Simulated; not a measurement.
# Sb4MgAl2, a composed functional: a self-consistent calculation at fixed positions

Program: an electronic-structure code (development build), plane waves with its own PAW datasets. The cell is a known structure type with other elements put in, at an estimated volume. It was generated, and needn't be a real material.

## Input

Lengths are in Å, energies in eV and positions fractional. Keys for the starting density, mixing and convergence are left out.

```yaml
crystal:
  lattice:
    - [0.0, 5.640944, 0.0]
    - [5.640944, 0.0, 0.0]
    - [2.820472, 2.820472, -5.729157]
  atoms:
    - { symbol: Sb, position: [0.375, 0.375, 0.75] }
    - { symbol: Sb, position: [0.625, 0.125, 0.25] }
    - { symbol: Sb, position: [0.875, 0.875, 0.75] }
    - { symbol: Sb, position: [0.125, 0.625, 0.25] }
    - { symbol: Mg, position: [0.0, 0.0, 0.0] }
    - { symbol: Al, position: [0.75, 0.25, 0.5] }
    - { symbol: Al, position: [0.5, 0.5, 0.0] }
kpoints:
  mp_grid: { grid: [4, 4, 3], shift: [0.0, 0.0, 0.0] }
magnetization:
  spin_polarized: false
scf:
  occupations: { method: fermi_dirac, width: 0.0772 }
  lower_state_search: "off"
hamiltonian:
  pseudopotentials: { kind: paw }
  xc:
    exchange: { pbe: { weight: 1.0, kappa: 1.213, mu: 0.2475 } }
    correlation: lda
basis:
  ecutwfc: 420
```

## Result

- Free energy: -29347.7578 eV per cell, -4192.5368 eV per atom (its zero depends on the PAW datasets)
- Energy extrapolated to zero smearing: -29347.7165 eV per cell
- Valence electrons: 76
- k-points at the start of the run: 26
- Spin: not polarised

Electrons near each atom are the smooth valence density's integral over a sphere (radii in Å: Sb 1.40, Mg 1.40, Al 1.40). The spheres may overlap, only waves up to 11 Å⁻¹ are summed, and the values aren't ionic charges.

| Atom | Electrons |
|---|---|
| Sb 1 | 13.40 |
| Sb 2 | 13.41 |
| Sb 3 | 13.40 |
| Sb 4 | 13.41 |
| Mg 5 | 9.64 |
| Al 6 | 2.59 |
| Al 7 | 2.60 |

Long-wave Fourier components of the smooth valence density, as its integral over the cell times exp(-iG·r), in electrons:

| h k l | d, Å | Re | Im |
|---|---|---|---|
| 0 0 1 | 5.729 | 8.82 | 0.00 |
| 0 1 0 | 5.061 | 6.88 | -1.70 |
| 0 1 1 | 5.061 | 6.88 | 1.70 |
| 1 0 0 | 5.061 | 6.88 | 1.70 |
| 1 0 1 | 5.061 | 6.88 | -1.70 |
| 1 1 1 | 3.989 | 8.05 | 0.00 |
| 1 -1 0 | 3.989 | 8.05 | 0.00 |
| 1 1 0 | 3.273 | 8.91 | 38.3 |
| 1 1 2 | 3.273 | 8.92 | -38.4 |
| 1 -1 1 | 3.273 | 8.91 | 38.4 |
| 1 -1 -1 | 3.273 | 8.91 | -38.4 |
| 0 1 2 | 3.163 | 6.63 | -0.67 |
| 0 1 -1 | 3.163 | 6.63 | 0.67 |
| 1 0 2 | 3.163 | 6.63 | 0.68 |

This state isn't known to be the ground state.
